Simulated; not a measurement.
# Co2Sb2, r2SCAN +U: a self-consistent calculation at fixed positions

Program: an electronic-structure code (development build), plane waves with its own PAW datasets. The cell is a known structure type with other elements put in, at an estimated volume. It was generated, and needn't be a real material.

## Input

Lengths are in Å, energies in eV and positions fractional. Keys for the starting density, mixing and convergence are left out.

```yaml
crystal:
  lattice:
    - [2.69407876, 2.69407876, 0.0]
    - [-2.69407876, 2.69407876, 0.0]
    - [0.0, 0.0, 5.38815752]
  atoms:
    - { symbol: Co, position: [0.0, 0.0, 0.0], spin: 4.0 }
    - { symbol: Co, position: [0.5, 0.5, 0.5], spin: -4.0 }
    - { symbol: Sb, position: [0.0, 0.0, 0.5] }
    - { symbol: Sb, position: [0.5, 0.5, 0.0] }
kpoints:
  mp_grid: { grid: [5, 5, 4], shift: [0.0, 0.0, 0.5] }
magnetization:
  spin_polarized: true
scf:
  occupations: { method: fermi_dirac }
hamiltonian:
  pseudopotentials: { kind: paw }
  xc: r2scan
  hubbard:
    projectors: all-electron-ortho-atomic
    sites: [{ species: Co, l: d, u_eff: 4.75 }]
basis:
  ecutwfc: 500
```

## Result

- Free energy: -23256.8408 eV per cell, -5814.2102 eV per atom (its zero depends on the PAW datasets)
- Energy extrapolated to zero smearing: -23256.8148 eV per cell
- Valence electrons: 64
- k-points at the start of the run: 50 (the crystal's symmetry wasn't imposed)
- Spin: collinear
- Total spin moment of the cell: about 0.0 μB

Electrons near each atom are the smooth valence density's integral over a sphere (radii in Å: Co 1.39, Sb 1.40). The spheres may overlap, only waves up to 11 Å⁻¹ are summed, and the values aren't ionic charges. The spin moments are the program's own, from other spheres that don't overlap.

| Atom | Electrons | Spin moment, μB |
|---|---|---|
| Co 1 | 16.48 | 2.00 |
| Co 2 | 16.48 | -2.00 |
| Sb 3 | 13.26 | -0.03 |
| Sb 4 | 13.26 | 0.03 |

Long-wave Fourier components of the smooth valence density, as the integral over the cell of the density times exp(-iG·r), in electrons:

| h k l | d, Å | Re | Im |
|---|---|---|---|
| 0 1 1 | 3.111 | 7.36 | 0.00 |
| 0 1 -1 | 3.111 | 7.36 | 0.00 |
| 1 0 1 | 3.111 | 7.34 | 0.00 |
| 1 0 -1 | 3.111 | 7.34 | 0.00 |
| 0 0 2 | 2.694 | 39.8 | 0.00 |
| 1 1 0 | 2.694 | 39.8 | 0.00 |
| 1 -1 0 | 2.694 | 39.8 | 0.00 |
| 0 2 0 | 1.905 | 29.5 | 0.00 |
| 1 1 2 | 1.905 | 29.4 | 0.00 |
| 1 1 -2 | 1.905 | 29.4 | 0.00 |
| 1 -1 2 | 1.905 | 29.4 | 0.00 |
| 1 -1 -2 | 1.905 | 29.4 | 0.00 |
| 2 0 0 | 1.905 | 29.3 | 0.00 |
| 0 1 3 | 1.625 | 6.76 | 0.00 |

A later search on this cell and these settings reached a state 2.4 meV per atom lower, so the state above isn't the ground state.
